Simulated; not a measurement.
# OsScBa2O6, r2SCAN: a self-consistent calculation at fixed positions

Program: an electronic-structure code (development build), plane waves with its own PAW datasets. The cell is a known structure type with other elements put in, at an estimated volume. It was generated, and needn't be a real material.

## Input

Lengths are in Å, energies in eV and positions fractional. Keys for the starting density, mixing and convergence are left out.

```yaml
crystal:
  lattice:
    - [0.0, 4.03948695, 4.03948695]
    - [4.03948695, 0.0, 4.03948695]
    - [4.03948695, 4.03948695, 0.0]
  atoms:
    - { symbol: Os, position: [0.0, 0.0, 0.0], spin: 3.0 }
    - { symbol: Sc, position: [0.5, 0.5, 0.5] }
    - { symbol: Ba, position: [0.25, 0.25, 0.25] }
    - { symbol: Ba, position: [0.75, 0.75, 0.75] }
    - { symbol: O, position: [0.762409562, 0.237590438, 0.237590438] }
    - { symbol: O, position: [0.237590438, 0.762409562, 0.762409562] }
    - { symbol: O, position: [0.237590438, 0.762409562, 0.237590438] }
    - { symbol: O, position: [0.762409562, 0.237590438, 0.762409562] }
    - { symbol: O, position: [0.237590438, 0.237590438, 0.762409562] }
    - { symbol: O, position: [0.762409562, 0.762409562, 0.237590438] }
kpoints:
  mp_grid: { grid: [4, 4, 4], shift: [0.0, 0.0, 0.0] }
magnetization:
  spin_polarized: true
scf:
  occupations: { method: fermi_dirac, width: 0.0403 }
hamiltonian:
  pseudopotentials: { kind: paw }
  xc: r2scan
basis:
  ecutwfc: 500
```

## Result

- Free energy: -28890.6252 eV per cell, -2889.0625 eV per atom (its zero depends on the PAW datasets)
- Energy extrapolated to zero smearing: -28890.6248 eV per cell
- Valence electrons: 83
- k-points at the start of the run: 8
- Spin: collinear
- Total spin moment of the cell: about 3.0 μB

Electrons near each atom are the smooth valence density's integral over a sphere (radii in Å: Os 1.40, Sc 1.40, Ba 1.40, O 0.95). The spheres may overlap, only waves up to 11 Å⁻¹ are summed, and the values aren't ionic charges. The spin moments are the program's own, from other spheres that don't overlap.

| Atom | Electrons | Spin moment, μB |
|---|---|---|
| Os 1 | 15.89 | 1.28 |
| Sc 2 | 9.96 | 0.03 |
| Ba 3 | 7.42 | 0.01 |
| Ba 4 | 7.42 | 0.01 |
| O 5 | 5.80 | 0.12 |
| O 6 | 5.80 | 0.12 |
| O 7 | 5.80 | 0.12 |
| O 8 | 5.80 | 0.12 |
| O 9 | 5.80 | 0.12 |
| O 10 | 5.80 | 0.12 |

Long-wave Fourier components of the smooth valence density, as its integral over the cell times exp(-iG·r), in electrons:

| h k l | d, Å | Re | Im |
|---|---|---|---|
| 0 0 1 | 4.664 | 6.35 | 0.00 |
| 0 1 0 | 4.664 | 6.35 | 0.00 |
| 1 0 0 | 4.664 | 6.35 | 0.00 |
| 1 1 1 | 4.664 | 6.35 | 0.00 |
| 0 1 1 | 4.040 | 18.8 | 0.00 |
| 1 0 1 | 4.040 | 18.8 | 0.00 |
| 1 1 0 | 4.040 | 18.8 | 0.00 |
| 0 1 -1 | 2.856 | 12.0 | 0.00 |
| 1 0 -1 | 2.856 | 12.0 | 0.00 |
| 1 1 2 | 2.856 | 12.0 | 0.00 |
| 1 2 1 | 2.856 | 12.0 | 0.00 |
| 1 -1 0 | 2.856 | 12.0 | 0.00 |
| 2 1 1 | 2.856 | 12.0 | 0.00 |
| 0 1 2 | 2.436 | 1.25 | 0.00 |

This state isn't known to be the ground state.
